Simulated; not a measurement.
# Cl2N2Ti2, PBE: a self-consistent calculation at fixed positions

Program: an electronic-structure code (development build), plane waves with its own PAW datasets. The cell matches entry 1537490 of the Crystallography Open Database, at 1.040 times its volume per atom.

## Input

Lengths are in Å, energies in eV and positions fractional. Keys for the starting density, mixing and convergence are left out.

```yaml
crystal:
  lattice:
    - [3.9893079, 0.0, 0.0]
    - [0.0, 3.30128655, 0.0]
    - [0.0, 0.0, 7.90667248]
  atoms:
    - { symbol: Cl, position: [0.0, 0.0, 0.33], spin: 0.0 }
    - { symbol: Cl, position: [0.5, 0.5, 0.67], spin: 0.0 }
    - { symbol: "N", position: [0.0, 0.0, 0.95], spin: 0.0 }
    - { symbol: "N", position: [0.5, 0.5, 0.05], spin: 0.0 }
    - { symbol: Ti, position: [0.0, 0.5, 0.1], spin: 1.0 }
    - { symbol: Ti, position: [0.5, 0.0, 0.9], spin: 1.0 }
kpoints:
  mp_grid: { grid: [5, 5, 3], shift: [0.0, 0.0, 0.5] }
magnetization:
  spin_polarized: true
scf:
  occupations: { method: gaussian, width: 0.0105 }
hamiltonian:
  pseudopotentials: { kind: paw }
  xc: pbe
basis:
  ecutwfc: 420
```

## Result

- Free energy: -7935.5806 eV per cell, -1322.5968 eV per atom (its zero depends on the PAW datasets)
- Energy extrapolated to zero smearing: -7935.5806 eV per cell
- Valence electrons: 48
- k-points at the start of the run: 18
- Spin: collinear, with every site's spin moment under 0.01 μB

Electrons near each atom are the smooth valence density's integral over a sphere (radii in Å: Cl 1.28, N 1.02, Ti 1.40). The spheres may overlap, only waves up to 11 Å⁻¹ are summed, and the values aren't ionic charges.

| Atom | Electrons |
|---|---|
| Cl 1 | 6.23 |
| Cl 2 | 6.23 |
| N 3 | 4.96 |
| N 4 | 4.96 |
| Ti 5 | 11.44 |
| Ti 6 | 11.44 |

Long-wave Fourier components of the smooth valence density, as its integral over the cell times exp(-iG·r), in electrons:

| h k l | d, Å | Re | Im |
|---|---|---|---|
| 0 0 1 | 7.907 | 20.5 | 0.00 |
| 0 0 2 | 3.953 | 6.91 | 0.00 |
| 1 0 1 | 3.562 | 0.00 | -14.6 |
| 1 0 -1 | 3.562 | 0.00 | 14.6 |
| 0 1 1 | 3.046 | 0.00 | 4.31 |
| 0 1 -1 | 3.046 | 0.00 | -4.31 |
| 1 0 2 | 2.808 | 0.00 | -3.89 |
| 1 0 -2 | 2.808 | 0.00 | 3.89 |
| 0 0 3 | 2.636 | 5.42 | 0.00 |
| 1 1 0 | 2.543 | -1.23 | 0.00 |
| 1 -1 0 | 2.543 | -1.23 | 0.00 |
| 0 1 2 | 2.534 | 0.00 | 19.7 |
| 0 1 -2 | 2.534 | 0.00 | -19.7 |
| 1 1 1 | 2.421 | -6.57 | 0.00 |

This state isn't known to be the ground state.
